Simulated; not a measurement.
# HgWO6Sr2, r2SCAN: a self-consistent calculation at fixed positions

Program: an electronic-structure code (development build), plane waves with its own PAW datasets. The cell is a known structure type with other elements put in, then strained and with its atoms displaced. It was generated, and needn't be a real material.

## Input

Lengths are in Å, energies in eV and positions fractional. Keys for the starting density, mixing and convergence are left out.

```yaml
crystal:
  lattice:
    - [-0.026297, 4.067396, 4.078887]
    - [4.017333, -0.018238, 4.070828]
    - [4.039138, 4.081142, -0.040043]
  atoms:
    - { symbol: Hg, position: [0.500565, 0.495347, 0.512271] }
    - { symbol: W, position: [0.007796, 0.005056, 0.993527] }
    - { symbol: O, position: [0.724896, 0.268405, 0.27019] }
    - { symbol: O, position: [0.274985, 0.718911, 0.269477] }
    - { symbol: O, position: [0.292431, 0.713449, 0.730373] }
    - { symbol: O, position: [0.740787, 0.249504, 0.723776] }
    - { symbol: O, position: [0.276511, 0.274886, 0.719611] }
    - { symbol: O, position: [0.723746, 0.721311, 0.271873] }
    - { symbol: Sr, position: [0.23973, 0.258914, 0.243694] }
    - { symbol: Sr, position: [0.748885, 0.741366, 0.73746] }
kpoints:
  mp_grid: { grid: [4, 4, 4], shift: [0.0, 0.5, 0.5] }
magnetization:
  spin_polarized: false
scf:
  occupations: { method: fermi_dirac }
  lower_state_search: "off"
hamiltonian:
  pseudopotentials: { kind: paw }
  xc: r2scan
basis:
  ecutwfc: 500
```

## Result

- Free energy: -34740.4460 eV per cell, -3474.0446 eV per atom (its zero depends on the PAW datasets)
- Energy extrapolated to zero smearing: -34740.3134 eV per cell
- Valence electrons: 90
- k-points at the start of the run: 32
- Spin: not polarised

Electrons near each atom are the smooth valence density's integral over a sphere (radii in Å: Hg 1.40, W 1.40, O 0.95, Sr 1.40). The spheres may overlap, only waves up to 11 Å⁻¹ are summed, and the values aren't ionic charges.

| Atom | Electrons |
|---|---|
| Hg 1 | 20.88 |
| W 2 | 12.06 |
| O 3 | 5.75 |
| O 4 | 5.74 |
| O 5 | 5.87 |
| O 6 | 5.79 |
| O 7 | 5.81 |
| O 8 | 5.77 |
| Sr 9 | 7.98 |
| Sr 10 | 7.98 |

Long-wave Fourier components of the smooth valence density, as its integral over the cell times exp(-iG·r), in electrons:

| h k l | d, Å | Re | Im |
|---|---|---|---|
| 0 0 1 | 4.732 | -10.6 | 1.51 |
| 1 0 0 | 4.711 | -10.5 | -0.23 |
| 0 1 0 | 4.698 | -11.2 | -0.97 |
| 1 1 1 | 4.671 | -9.47 | 0.30 |
| 1 1 0 | 4.095 | 23.0 | -0.37 |
| 1 0 1 | 4.083 | 22.7 | -2.50 |
| 0 1 1 | 4.041 | 22.8 | -0.21 |
| 0 1 -1 | 2.903 | 19.5 | 0.20 |
| 1 0 -1 | 2.893 | 19.7 | 0.09 |
| 2 1 1 | 2.880 | 19.2 | -1.11 |
| 1 -1 0 | 2.874 | 19.6 | 1.93 |
| 1 1 2 | 2.871 | 19.0 | -0.39 |
| 1 2 1 | 2.859 | 19.1 | 0.64 |
| 1 1 -1 | 2.479 | -3.25 | -1.88 |

This state isn't known to be the ground state.
